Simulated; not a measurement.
# YB12, a composed functional: a self-consistent calculation at fixed positions

Program: an electronic-structure code (development build), plane waves with its own PAW datasets. The cell matches entry 2310102 of the Crystallography Open Database, at 1.032 times its volume per atom.

## Input

Lengths are in Å, energies in eV and positions fractional. Keys for the starting density, mixing and convergence are left out.

```yaml
crystal:
  lattice:
    - [0.0, 3.78932938, 3.78932938]
    - [3.78932938, 0.0, 3.78932938]
    - [3.78932938, 3.78932938, 0.0]
  atoms:
    - { symbol: "Y", position: [0.0, 0.0, 0.0] }
    - { symbol: B, position: [0.8412, 0.5, 0.5] }
    - { symbol: B, position: [0.8412, 0.5, 0.1588] }
    - { symbol: B, position: [0.5, 0.8412, 0.1588] }
    - { symbol: B, position: [0.5, 0.8412, 0.5] }
    - { symbol: B, position: [0.1588, 0.5, 0.5] }
    - { symbol: B, position: [0.5, 0.1588, 0.5] }
    - { symbol: B, position: [0.5, 0.1588, 0.8412] }
    - { symbol: B, position: [0.1588, 0.5, 0.8412] }
    - { symbol: B, position: [0.1588, 0.8412, 0.5] }
    - { symbol: B, position: [0.5, 0.5, 0.8412] }
    - { symbol: B, position: [0.5, 0.5, 0.1588] }
    - { symbol: B, position: [0.8412, 0.1588, 0.5] }
kpoints:
  mp_grid: { grid: [4, 4, 4], shift: [0.0, 0.0, 0.0] }
magnetization:
  spin_polarized: false
scf:
  occupations: { method: fermi_dirac }
  lower_state_search: "off"
hamiltonian:
  pseudopotentials: { kind: paw }
  xc: { exchange: r2scan, correlation: pbesol }
basis:
  ecutwfc: 500
```

## Result

- Free energy: -5756.7515 eV per cell, -442.8270 eV per atom (its zero depends on the PAW datasets)
- Energy extrapolated to zero smearing: -5756.7004 eV per cell
- Valence electrons: 47
- k-points at the start of the run: 8
- Spin: not polarised

Electrons near each atom are the smooth valence density's integral over a sphere (radii in Å: Y 1.40, B 1.15). The spheres may overlap, only waves up to 11 Å⁻¹ are summed, and the values aren't ionic charges.

| Atom | Electrons |
|---|---|
| Y 1 | 8.96 |
| B 2 | 3.37 |
| B 3 | 3.37 |
| B 4 | 3.37 |
| B 5 | 3.37 |
| B 6 | 3.37 |
| B 7 | 3.37 |
| B 8 | 3.37 |
| B 9 | 3.37 |
| B 10 | 3.37 |
| B 11 | 3.37 |
| B 12 | 3.37 |
| B 13 | 3.37 |

Long-wave Fourier components of the smooth valence density, as its integral over the cell times exp(-iG·r), in electrons:

| h k l | d, Å | Re | Im |
|---|---|---|---|
| 0 0 1 | 4.375 | 1.66 | 0.00 |
| 0 1 0 | 4.375 | 1.66 | 0.00 |
| 1 0 0 | 4.375 | 1.66 | 0.00 |
| 1 1 1 | 4.375 | 1.66 | 0.00 |
| 0 1 1 | 3.789 | 5.84 | 0.00 |
| 1 0 1 | 3.789 | 5.84 | 0.00 |
| 1 1 0 | 3.789 | 5.84 | 0.00 |
| 0 1 -1 | 2.679 | 0.79 | 0.00 |
| 1 0 -1 | 2.679 | 0.79 | 0.00 |
| 1 1 2 | 2.679 | 0.79 | 0.00 |
| 1 2 1 | 2.679 | 0.79 | 0.00 |
| 1 -1 0 | 2.679 | 0.79 | 0.00 |
| 2 1 1 | 2.679 | 0.79 | 0.00 |
| 0 1 2 | 2.285 | 5.95 | 0.00 |

This state isn't known to be the ground state.
